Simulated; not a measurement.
# Ge2Ho2, PBE: a self-consistent calculation at fixed positions

Program: an electronic-structure code (development build), plane waves with its own PAW datasets. The cell is a known structure type with other elements put in, at an estimated volume. It was generated, and needn't be a real material.

## Input

Lengths are in Å, energies in eV and positions fractional. Keys for the starting density, mixing and convergence are left out.

```yaml
crystal:
  lattice:
    - [2.85540874, 5.71081748, 2.85540874]
    - [2.85540874, 0.0, 2.85540874]
    - [-2.85540874, 0.0, 2.85540874]
  atoms:
    - { symbol: Ge, position: [0.0, 0.0, 0.0] }
    - { symbol: Ge, position: [0.5, 0.0, 0.5] }
    - { symbol: Ho, position: [0.0, 0.5, 0.5], spin: 4.0 }
    - { symbol: Ho, position: [0.5, 0.5, 0.0], spin: 4.0 }
kpoints:
  mp_grid: { grid: [3, 6, 5], shift: [0.5, 0.0, 0.5] }
magnetization:
  spin_polarized: true
scf:
  occupations: { method: fermi_dirac }
hamiltonian:
  pseudopotentials: { kind: paw }
  xc: pbe
basis:
  ecutwfc: 420
```

## Result

- Free energy: -31230.4698 eV per cell, -7807.6174 eV per atom (its zero depends on the PAW datasets)
- Energy extrapolated to zero smearing: -31230.3604 eV per cell
- Valence electrons: 70
- k-points at the start of the run: 46 (the crystal's symmetry wasn't imposed)
- Spin: collinear
- Total spin moment of the cell: about 7.6 μB

Electrons near each atom are the smooth valence density's integral over a sphere (radii in Å: Ge 1.40, Ho 1.40). The spheres may overlap, only waves up to 11 Å⁻¹ are summed, and the values aren't ionic charges. The spin moments are the program's own, from other spheres that don't overlap.

| Atom | Electrons | Spin moment, μB |
|---|---|---|
| Ge 1 | 13.03 | -0.01 |
| Ge 2 | 13.03 | -0.02 |
| Ho 3 | 18.79 | 3.78 |
| Ho 4 | 18.79 | 3.78 |

Long-wave Fourier components of the smooth valence density, as the integral over the cell of the density times exp(-iG·r), in electrons:

| h k l | d, Å | Re | Im |
|---|---|---|---|
| 0 1 0 | 3.297 | -8.16 | 0.00 |
| 1 0 1 | 3.297 | -8.16 | 0.00 |
| 1 0 -1 | 3.297 | -8.15 | 0.00 |
| 2 1 0 | 3.297 | -8.15 | 0.00 |
| 1 1 1 | 2.855 | 44.7 | 0.00 |
| 1 1 -1 | 2.855 | 44.7 | 0.00 |
| 2 0 0 | 2.855 | 44.7 | 0.00 |
| 0 0 2 | 2.019 | 33.5 | 0.00 |
| 1 -1 1 | 2.019 | 33.5 | 0.00 |
| 1 -1 -1 | 2.019 | 33.5 | 0.00 |
| 2 2 0 | 2.019 | 33.5 | 0.00 |
| 3 1 1 | 2.019 | 33.5 | 0.00 |
| 3 1 -1 | 2.019 | 33.5 | 0.00 |
| 0 1 2 | 1.722 | -2.45 | 0.00 |

This state isn't known to be the ground state. An open f shell has many self-consistent states, and a run often ends in a higher one.
